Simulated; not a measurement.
# Si2Na2As4K4, LDA: a self-consistent calculation at fixed positions

Program: an electronic-structure code (development build), plane waves with its own PAW datasets. The cell is a known structure type with other elements put in, at an estimated volume. It was generated, and needn't be a real material.

## Input

Lengths are in Å, energies in eV and positions fractional. Keys for the starting density, mixing and convergence are left out.

```yaml
crystal:
  lattice:
    - [0.0, 0.0, 6.508907]
    - [6.666838, 0.0, 0.0]
    - [3.333419, 7.331581, -3.254454]
  atoms:
    - { symbol: Si, position: [0.75, 0.5, 0.0] }
    - { symbol: Si, position: [0.25, 0.5, 0.0] }
    - { symbol: Na, position: [0.25, 0.0, 0.0] }
    - { symbol: Na, position: [0.75, 0.0, 0.0] }
    - { symbol: As, position: [0.59463, 0.60684, 0.18926] }
    - { symbol: As, position: [0.40537, 0.39316, 0.81074] }
    - { symbol: As, position: [0.90537, 0.7961, 0.81074] }
    - { symbol: As, position: [0.09463, 0.2039, 0.18926] }
    - { symbol: K, position: [0.82584, 0.41583, 0.65168] }
    - { symbol: K, position: [0.17416, 0.58417, 0.34832] }
    - { symbol: K, position: [0.67416, 0.06751, 0.34832] }
    - { symbol: K, position: [0.32584, 0.93249, 0.65168] }
kpoints:
  mp_grid: { grid: [3, 3, 3], shift: [0.0, 0.0, 0.5] }
magnetization:
  spin_polarized: false
scf:
  occupations: { method: fermi_dirac }
  lower_state_search: "off"
hamiltonian:
  pseudopotentials: { kind: paw }
  xc: lda
basis:
  ecutwfc: 420
```

## Result

- Free energy: -29234.7261 eV per cell, -2436.2272 eV per atom (its zero depends on the PAW datasets)
- Energy extrapolated to zero smearing: -29234.6734 eV per cell
- Valence electrons: 122
- k-points at the start of the run: 8
- Spin: not polarised

Electrons near each atom are the smooth valence density's integral over a sphere (radii in Å: Si 1.40, Na 1.40, As 1.40, K 1.40). The spheres may overlap, only waves up to 11 Å⁻¹ are summed, and the values aren't ionic charges.

| Atom | Electrons |
|---|---|
| Si 1 | 3.22 |
| Si 2 | 3.22 |
| Na 3 | 8.39 |
| Na 4 | 8.39 |
| As 5 | 14.09 |
| As 6 | 14.09 |
| As 7 | 14.09 |
| As 8 | 14.09 |
| K 9 | 7.85 |
| K 10 | 7.85 |
| K 11 | 7.85 |
| K 12 | 7.85 |

Long-wave Fourier components of the smooth valence density, as its integral over the cell times exp(-iG·r), in electrons:

| h k l | d, Å | Re | Im |
|---|---|---|---|
| 0 0 1 | 7.332 | 25.8 | 0.00 |
| 0 1 0 | 6.069 | -2.29 | 0.00 |
| 0 1 1 | 6.069 | -2.29 | 0.00 |
| 0 1 2 | 3.942 | 12.9 | 0.00 |
| 0 1 -1 | 3.942 | 12.9 | 0.00 |
| 1 1 1 | 3.931 | -21.7 | 0.00 |
| 1 1 -1 | 3.931 | 21.7 | 0.00 |
| 1 -1 0 | 3.931 | 21.7 | 0.00 |
| 1 -1 -2 | 3.931 | -21.7 | 0.00 |
| 0 0 2 | 3.666 | -23.2 | 0.00 |
| 0 2 1 | 3.333 | -40.7 | 0.00 |
| 2 0 -1 | 3.255 | 47.9 | 0.00 |
| 0 2 0 | 3.034 | 14.7 | 0.00 |
| 0 2 2 | 3.034 | 14.7 | 0.00 |

This state isn't known to be the ground state.
